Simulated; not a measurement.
# MnI2, r2SCAN: a self-consistent calculation at fixed positions

Program: an electronic-structure code (development build), plane waves with its own PAW datasets. The cell matches entry 9009110 of the Crystallography Open Database, at 0.991 times its volume per atom.

## Input

Lengths are in Å, energies in eV and positions fractional. Keys for the starting density, mixing and convergence are left out.

```yaml
crystal:
  lattice:
    - [4.146981, 0.0, 0.0]
    - [-2.07349, 3.591395, 0.0]
    - [0.0, 0.0, 6.798656]
  atoms:
    - { symbol: Mn, position: [0.0, 0.0, 0.0] }
    - { symbol: I, position: [0.33333, 0.66667, 0.25] }
    - { symbol: I, position: [0.66667, 0.33333, 0.75] }
kpoints:
  mp_grid: { grid: [5, 5, 3], shift: [0.0, 0.0, 0.0] }
magnetization:
  spin_polarized: false
scf:
  occupations: { method: fermi_dirac, width: 0.0117 }
  lower_state_search: "off"
hamiltonian:
  pseudopotentials: { kind: paw }
  xc: r2scan
basis:
  ecutwfc: 500
```

## Result

- Free energy: -18958.6478 eV per cell, -6319.5493 eV per atom (its zero depends on the PAW datasets)
- Energy extrapolated to zero smearing: -18958.6444 eV per cell
- Valence electrons: 49
- k-points at the start of the run: 12
- Spin: not polarised

Electrons near each atom are the smooth valence density's integral over a sphere (radii in Å: Mn 1.40, I 1.40). The spheres may overlap, only waves up to 11 Å⁻¹ are summed, and the values aren't ionic charges.

| Atom | Electrons |
|---|---|
| Mn 1 | 13.87 |
| I 2 | 15.05 |
| I 3 | 15.05 |

Long-wave Fourier components of the smooth valence density, as its integral over the cell times exp(-iG·r), in electrons:

| h k l | d, Å | Re | Im |
|---|---|---|---|
| 0 0 1 | 6.799 | 13.7 | 0.00 |
| 1 0 0 | 3.591 | -0.21 | 0.00 |
| 0 1 0 | 3.591 | -0.21 | 0.00 |
| 1 -1 0 | 3.591 | -0.21 | 0.00 |
| 0 0 2 | 3.399 | -11.2 | 0.00 |
| 1 0 1 | 3.176 | -7.67 | 0.00 |
| 1 0 -1 | 3.176 | 29.0 | 0.00 |
| 0 1 1 | 3.176 | 29.0 | 0.00 |
| 0 1 -1 | 3.176 | -7.67 | 0.00 |
| 1 -1 1 | 3.176 | 29.0 | 0.00 |
| 1 -1 -1 | 3.176 | -7.67 | 0.00 |
| 0 1 2 | 2.469 | 17.4 | 0.00 |
| 0 1 -2 | 2.469 | 17.4 | 0.00 |
| 1 0 2 | 2.469 | 17.4 | 0.00 |

This state isn't known to be the ground state.
